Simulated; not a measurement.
# SnLuCu, a composed functional: a self-consistent calculation at fixed positions

Program: an electronic-structure code (development build), plane waves with its own PAW datasets. The cell is a known structure type with other elements put in, then strained and with its atoms displaced. It was generated, and needn't be a real material.

## Input

Lengths are in Å, energies in eV and positions fractional. Keys for the starting density, mixing and convergence are left out.

```yaml
crystal:
  lattice:
    - [-0.013395, 3.123817, 3.173603]
    - [3.155924, -0.041387, 3.201595]
    - [3.177169, 3.173054, -0.062632]
  atoms:
    - { symbol: Sn, position: [0.004364, 0.978928, 0.012512] }
    - { symbol: Lu, position: [0.497316, 0.49164, 0.505229] }
    - { symbol: Cu, position: [0.251078, 0.253953, 0.248628] }
kpoints:
  mp_grid: { grid: [5, 5, 5], shift: [0.5, 0.5, 0.0] }
magnetization:
  spin_polarized: false
scf:
  occupations: { method: fermi_dirac, width: 0.0329 }
  lower_state_search: "off"
hamiltonian:
  pseudopotentials: { kind: paw }
  xc:
    exchange: { pbe: { weight: 1.0, kappa: 0.717, mu: 0.2331 } }
    correlation: pbesol
basis:
  ecutwfc: 420
```

## Result

- Free energy: -27440.8738 eV per cell, -9146.9579 eV per atom (its zero depends on the PAW datasets)
- Energy extrapolated to zero smearing: -27440.8729 eV per cell
- Valence electrons: 58
- k-points at the start of the run: 63
- Spin: not polarised

Electrons near each atom are the smooth valence density's integral over a sphere (radii in Å: Sn 1.40, Lu 1.40, Cu 1.40). The spheres may overlap, only waves up to 11 Å⁻¹ are summed, and the values aren't ionic charges.

| Atom | Electrons |
|---|---|
| Sn 1 | 12.43 |
| Lu 2 | 22.92 |
| Cu 3 | 18.75 |

Long-wave Fourier components of the smooth valence density, as the integral over the cell of the density times exp(-iG·r), in electrons:

| h k l | d, Å | Re | Im |
|---|---|---|---|
| 0 0 1 | 3.731 | -9.38 | -16.0 |
| 0 1 0 | 3.698 | -9.93 | -15.6 |
| 1 0 0 | 3.655 | -9.57 | -16.4 |
| 1 1 1 | 3.635 | -9.07 | 15.3 |
| 1 1 0 | 3.218 | 11.4 | 2.62 |
| 0 1 1 | 3.173 | 11.3 | 1.06 |
| 1 0 1 | 3.168 | 11.3 | -1.21 |
| 0 1 -1 | 2.290 | 32.7 | 2.08 |
| 1 0 -1 | 2.272 | 32.6 | 0.83 |
| 1 2 1 | 2.247 | 32.2 | 1.60 |
| 1 1 2 | 2.244 | 32.3 | -0.45 |
| 1 -1 0 | 2.240 | 32.2 | -1.22 |
| 2 1 1 | 2.226 | 32.1 | 0.37 |
| 1 1 -1 | 1.957 | -7.76 | -11.4 |

This state isn't known to be the ground state.
